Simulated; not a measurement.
# F2Ba2O2Au, PBE: a self-consistent calculation at fixed positions

Program: an electronic-structure code (development build), plane waves with its own PAW datasets. The cell is a known structure type with other elements put in, then strained and with its atoms displaced. It was generated, and needn't be a real material.

## Input

Lengths are in Å, energies in eV and positions fractional. Keys for the starting density, mixing and convergence are left out.

```yaml
crystal:
  lattice:
    - [-0.009794, 4.20413, 0.025682]
    - [4.226816, -0.009794, -0.015692]
    - [2.135132, 2.053599, -7.129337]
  atoms:
    - { symbol: F, position: [0.766843, 0.259164, 0.522431] }
    - { symbol: F, position: [0.20451, 0.7103, 0.492877] }
    - { symbol: Ba, position: [0.413477, 0.357719, 0.300694] }
    - { symbol: Ba, position: [0.664757, 0.682105, 0.698253] }
    - { symbol: O, position: [0.476642, 0.98327, 0.98535] }
    - { symbol: O, position: [0.993772, 0.520861, 0.031271] }
    - { symbol: Au, position: [0.036544, 0.043208, 0.962923] }
kpoints:
  mp_grid: { grid: [5, 5, 3], shift: [0.5, 0.5, 0.5] }
magnetization:
  spin_polarized: false
scf:
  occupations: { method: fermi_dirac }
  lower_state_search: "off"
hamiltonian:
  pseudopotentials: { kind: paw }
  xc: pbe
basis:
  ecutwfc: 420
```

## Result

- Free energy: -27805.0107 eV per cell, -3972.1444 eV per atom (its zero depends on the PAW datasets)
- Energy extrapolated to zero smearing: -27804.9830 eV per cell
- Valence electrons: 65
- k-points at the start of the run: 38
- Spin: not polarised

Electrons near each atom are the smooth valence density's integral over a sphere (radii in Å: F 0.96, Ba 1.40, O 0.95, Au 1.40). The spheres may overlap, only waves up to 11 Å⁻¹ are summed, and the values aren't ionic charges.

| Atom | Electrons |
|---|---|
| F 1 | 6.75 |
| F 2 | 6.75 |
| Ba 3 | 7.41 |
| Ba 4 | 7.44 |
| O 5 | 5.63 |
| O 6 | 5.55 |
| Au 7 | 18.03 |

Long-wave Fourier components of the smooth valence density, as its integral over the cell times exp(-iG·r), in electrons:

| h k l | d, Å | Re | Im |
|---|---|---|---|
| 0 0 1 | 7.134 | 9.86 | 4.07 |
| 0 1 1 | 4.061 | 10.7 | 3.18 |
| 1 0 0 | 4.046 | 9.07 | -1.75 |
| 0 1 0 | 4.045 | 6.27 | -2.17 |
| 1 0 1 | 4.019 | 6.08 | -0.96 |
| 0 0 2 | 3.567 | 25.7 | 3.77 |
| 0 1 2 | 3.171 | 15.6 | 5.23 |
| 1 0 -1 | 3.169 | 16.3 | -6.43 |
| 0 1 -1 | 3.148 | 18.6 | -7.00 |
| 1 0 2 | 3.131 | 23.1 | -1.97 |
| 1 -1 0 | 2.987 | -1.69 | -1.15 |
| 1 1 1 | 2.974 | -0.87 | -7.12 |
| 1 -1 -1 | 2.769 | 12.5 | -2.86 |
| 1 1 0 | 2.748 | 9.60 | -3.55 |

This state isn't known to be the ground state.
